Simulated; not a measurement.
# Cs2S6Y2Zn2, a composed functional: a self-consistent calculation at fixed positions

Program: an electronic-structure code (development build), plane waves with its own PAW datasets. The cell is a known structure type with other elements put in, then strained and with its atoms displaced. It was generated, and needn't be a real material.

## Input

Lengths are in Å, energies in eV and positions fractional. Keys for the starting density, mixing and convergence are left out.

```yaml
crystal:
  lattice:
    - [4.043382, 0.042863, 0.028801]
    - [1.939843, -7.486669, -0.165633]
    - [-0.076011, -0.24882, -10.539868]
  atoms:
    - { symbol: Cs, position: [0.76078, 0.481928, 0.76028] }
    - { symbol: Cs, position: [0.319027, 0.44055, 0.239219] }
    - { symbol: S, position: [0.341564, 0.255144, 0.944907] }
    - { symbol: S, position: [0.569888, 0.75631, 0.446779] }
    - { symbol: S, position: [0.652916, 0.761685, 0.067728] }
    - { symbol: S, position: [0.371725, 0.22391, 0.544324] }
    - { symbol: "Y", position: [0.981384, 0.981607, 0.970805] }
    - { symbol: "Y", position: [0.9984, 0.04254, 0.533715] }
    - { symbol: S, position: [0.052258, 0.892194, 0.744189] }
    - { symbol: S, position: [0.990407, 0.109308, 0.23396] }
    - { symbol: Zn, position: [0.47478, 0.069009, 0.740303] }
    - { symbol: Zn, position: [0.534301, 0.927214, 0.232826] }
kpoints:
  mp_grid: { grid: [5, 3, 2], shift: [0.0, 0.5, 0.5] }
magnetization:
  spin_polarized: false
scf:
  occupations: { method: fermi_dirac, width: 0.0371 }
  lower_state_search: "off"
hamiltonian:
  pseudopotentials: { kind: paw }
  xc: { exchange: rpw86, correlation: none }
basis:
  ecutwfc: 420
```

## Result

- Free energy: -30984.2043 eV per cell, -2582.0170 eV per atom (its zero depends on the PAW datasets)
- Energy extrapolated to zero smearing: -30984.2042 eV per cell
- Valence electrons: 100
- k-points at the start of the run: 15
- Spin: not polarised

Electrons near each atom are the smooth valence density's integral over a sphere (radii in Å: Cs 1.40, S 1.32, Y 1.40, Zn 1.40). The spheres may overlap, only waves up to 11 Å⁻¹ are summed, and the values aren't ionic charges.

| Atom | Electrons |
|---|---|
| Cs 1 | 6.68 |
| Cs 2 | 6.68 |
| S 3 | 5.31 |
| S 4 | 5.22 |
| S 5 | 5.47 |
| S 6 | 5.60 |
| Y 7 | 8.87 |
| Y 8 | 9.11 |
| S 9 | 5.57 |
| S 10 | 5.40 |
| Zn 11 | 11.42 |
| Zn 12 | 11.42 |

Long-wave Fourier components of the smooth valence density, as its integral over the cell times exp(-iG·r), in electrons:

| h k l | d, Å | Re | Im |
|---|---|---|---|
| 0 0 1 | 10.530 | 1.65 | 3.12 |
| 0 1 0 | 7.500 | 33.9 | -4.50 |
| 0 1 1 | 6.251 | 7.79 | 6.06 |
| 0 1 -1 | 5.977 | -9.04 | 0.00 |
| 0 0 2 | 5.265 | -12.0 | -5.31 |
| 0 1 2 | 4.409 | -0.28 | -3.93 |
| 0 1 -2 | 4.216 | -0.31 | 5.49 |
| 1 0 0 | 3.924 | -9.79 | -0.40 |
| 1 1 0 | 3.883 | -9.50 | -1.84 |
| 0 2 0 | 3.750 | 18.1 | 2.07 |
| 1 0 -1 | 3.708 | 1.33 | -2.76 |
| 1 0 1 | 3.647 | 1.59 | 6.70 |
| 1 1 -1 | 3.644 | 1.37 | 0.90 |
| 1 1 1 | 3.642 | -4.02 | 6.48 |

This state isn't known to be the ground state.
